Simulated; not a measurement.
# Hg2Cl2Se2, r2SCAN: a self-consistent calculation at fixed positions

Program: an electronic-structure code (development build), plane waves with its own PAW datasets. The cell is a known structure type with other elements put in, at an estimated volume. It was generated, and needn't be a real material.

## Input

Lengths are in Å, energies in eV and positions fractional. Keys for the starting density, mixing and convergence are left out.

```yaml
crystal:
  lattice:
    - [6.294231, 0.0, 0.0]
    - [0.0, 4.314023, 0.0]
    - [-0.204487, 0.0, 8.807528]
  atoms:
    - { symbol: Hg, position: [0.049, 0.25, 0.202] }
    - { symbol: Hg, position: [0.951, 0.75, 0.798] }
    - { symbol: Cl, position: [0.737, 0.25, 0.027] }
    - { symbol: Cl, position: [0.263, 0.75, 0.973] }
    - { symbol: Se, position: [0.351, 0.25, 0.364] }
    - { symbol: Se, position: [0.649, 0.75, 0.636] }
kpoints:
  mp_grid: { grid: [3, 4, 2], shift: [0.5, 0.0, 0.0] }
magnetization:
  spin_polarized: false
scf:
  occupations: { method: fermi_dirac }
  lower_state_search: "off"
hamiltonian:
  pseudopotentials: { kind: paw }
  xc: r2scan
basis:
  ecutwfc: 500
```

## Result

- Free energy: -40778.7792 eV per cell, -6796.4632 eV per atom (its zero depends on the PAW datasets)
- Energy extrapolated to zero smearing: -40778.6489 eV per cell
- Valence electrons: 86
- k-points at the start of the run: 12
- Spin: not polarised

Electrons near each atom are the smooth valence density's integral over a sphere (radii in Å: Hg 1.40, Cl 1.28, Se 1.40). The spheres may overlap, only waves up to 11 Å⁻¹ are summed, and the values aren't ionic charges.

| Atom | Electrons |
|---|---|
| Hg 1 | 18.56 |
| Hg 2 | 18.56 |
| Cl 3 | 6.14 |
| Cl 4 | 6.14 |
| Se 5 | 14.81 |
| Se 6 | 14.81 |

Long-wave Fourier components of the smooth valence density, as its integral over the cell times exp(-iG·r), in electrons:

| h k l | d, Å | Re | Im |
|---|---|---|---|
| 0 0 1 | 8.807 | 4.02 | 0.00 |
| 1 0 0 | 6.293 | 15.4 | 0.00 |
| 1 0 -1 | 5.177 | 43.8 | 0.00 |
| 1 0 1 | 5.065 | -5.35 | 0.00 |
| 0 0 2 | 4.404 | -19.8 | 0.00 |
| 0 1 1 | 3.874 | -48.5 | 0.00 |
| 0 1 -1 | 3.874 | 48.5 | 0.00 |
| 1 0 -2 | 3.648 | -38.3 | 0.00 |
| 1 0 2 | 3.569 | -3.54 | 0.00 |
| 1 1 0 | 3.558 | -19.3 | 0.00 |
| 1 -1 0 | 3.558 | 19.3 | 0.00 |
| 1 1 -1 | 3.314 | 31.6 | 0.00 |
| 1 -1 -1 | 3.314 | -31.6 | 0.00 |
| 1 1 1 | 3.284 | 3.34 | 0.00 |

This state isn't known to be the ground state.
